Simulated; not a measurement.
# Ba2Hg, PBEsol: a self-consistent calculation at fixed positions

Program: an electronic-structure code (development build), plane waves with its own PAW datasets. The cell matches entry 1542139 of the Crystallography Open Database, at 1.040 times its volume per atom.

## Input

Lengths are in Å, energies in eV and positions fractional. Keys for the starting density, mixing and convergence are left out.

```yaml
crystal:
  lattice:
    - [0.0, 4.255206, 0.0]
    - [4.255206, 0.0, 0.0]
    - [2.127603, 2.127603, -7.69483]
  atoms:
    - { symbol: Ba, position: [0.37, 0.37, 0.26] }
    - { symbol: Ba, position: [0.63, 0.63, 0.74] }
    - { symbol: Hg, position: [0.0, 0.0, 0.0] }
kpoints:
  mp_grid: { grid: [5, 5, 3], shift: [0.0, 0.0, 0.5] }
magnetization:
  spin_polarized: false
scf:
  occupations: { method: fermi_dirac, width: 0.0434 }
  lower_state_search: "off"
hamiltonian:
  pseudopotentials: { kind: paw }
  xc: pbesol
basis:
  ecutwfc: 420
```

## Result

- Free energy: -25394.4175 eV per cell, -8464.8058 eV per atom (its zero depends on the PAW datasets)
- Energy extrapolated to zero smearing: -25394.4049 eV per cell
- Valence electrons: 40
- k-points at the start of the run: 24
- Spin: not polarised

Electrons near each atom are the smooth valence density's integral over a sphere (radii in Å: Ba 1.40, Hg 1.40). The spheres may overlap, only waves up to 11 Å⁻¹ are summed, and the values aren't ionic charges.

| Atom | Electrons |
|---|---|
| Ba 1 | 7.33 |
| Ba 2 | 7.33 |
| Hg 3 | 18.56 |

Long-wave Fourier components of the smooth valence density, as its integral over the cell times exp(-iG·r), in electrons:

| h k l | d, Å | Re | Im |
|---|---|---|---|
| 0 0 1 | 7.695 | 17.5 | 0.00 |
| 0 1 0 | 4.101 | 8.20 | 0.00 |
| 0 1 1 | 4.101 | 8.20 | 0.00 |
| 1 0 0 | 4.101 | 8.20 | 0.00 |
| 1 0 1 | 4.101 | 8.20 | 0.00 |
| 0 0 2 | 3.847 | 5.14 | 0.00 |
| 0 1 2 | 3.275 | 19.4 | 0.00 |
| 0 1 -1 | 3.275 | 19.4 | 0.00 |
| 1 0 2 | 3.275 | 19.4 | 0.00 |
| 1 0 -1 | 3.275 | 19.4 | 0.00 |
| 1 1 1 | 3.009 | 19.4 | 0.00 |
| 1 -1 0 | 3.009 | 19.4 | 0.00 |
| 1 1 0 | 2.802 | 11.2 | 0.00 |
| 1 1 2 | 2.802 | 11.2 | 0.00 |

This state isn't known to be the ground state.
